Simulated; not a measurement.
# Pb2Se2, RPBE: a self-consistent calculation at fixed positions

Program: an electronic-structure code (development build), plane waves with its own PAW datasets. The cell is a known structure type with other elements put in, at an estimated volume, with no exact symmetry. It was generated, and needn't be a real material.

## Input

Lengths are in Å, energies in eV and positions fractional. Keys for the starting density, mixing and convergence are left out.

```yaml
crystal:
  lattice:
    - [-3.00025386, 5.9959466, 2.99475278]
    - [3.02104587, 0.00508905, 3.00536767]
    - [3.03483127, 3.01960968, -0.00869536]
  atoms:
    - { symbol: Pb, position: [0.016295, 0.059225, 0.997563] }
    - { symbol: Pb, position: [0.476377, 0.385612, 0.029515] }
    - { symbol: Se, position: [0.257355, 0.798932, 0.537708] }
    - { symbol: Se, position: [0.753981, 0.264299, 0.492453] }
kpoints:
  mp_grid: { grid: [3, 5, 5], shift: [0.0, 0.5, 0.0] }
magnetization:
  spin_polarized: false
scf:
  occupations: { method: fermi_dirac }
  lower_state_search: "off"
hamiltonian:
  pseudopotentials: { kind: paw }
  xc: rpbe
basis:
  ecutwfc: 420
```

## Result

- Free energy: -34794.5910 eV per cell, -8698.6477 eV per atom (its zero depends on the PAW datasets)
- Energy extrapolated to zero smearing: -34794.5903 eV per cell
- Valence electrons: 60
- k-points at the start of the run: 38
- Spin: not polarised

Electrons near each atom are the smooth valence density's integral over a sphere (radii in Å: Pb 1.40, Se 1.40). The spheres may overlap, only waves up to 11 Å⁻¹ are summed, and the values aren't ionic charges.

| Atom | Electrons |
|---|---|
| Pb 1 | 11.91 |
| Pb 2 | 12.04 |
| Se 3 | 15.20 |
| Se 4 | 14.99 |

Long-wave Fourier components of the smooth valence density, as its integral over the cell times exp(-iG·r), in electrons:

| h k l | d, Å | Re | Im |
|---|---|---|---|
| 1 0 0 | 6.930 | -0.26 | -2.94 |
| 0 1 1 | 3.647 | -5.16 | -5.80 |
| 1 0 1 | 3.642 | 3.63 | -0.93 |
| 0 1 0 | 3.629 | 4.16 | -9.45 |
| 0 0 1 | 3.494 | -6.55 | 0.80 |
| 1 1 1 | 3.481 | -7.47 | 9.02 |
| 1 -1 0 | 3.473 | -7.93 | -6.17 |
| 2 0 0 | 3.465 | -7.26 | 2.44 |
| 1 -1 -1 | 3.023 | 34.9 | 4.52 |
| 2 0 1 | 3.007 | 36.1 | -4.15 |
| 1 1 0 | 3.007 | 32.6 | -2.85 |
| 1 0 -1 | 2.773 | -2.36 | -3.18 |
| 2 -1 0 | 2.757 | -1.31 | 3.70 |
| 2 1 1 | 2.757 | 6.30 | -10.6 |

This state isn't known to be the ground state.
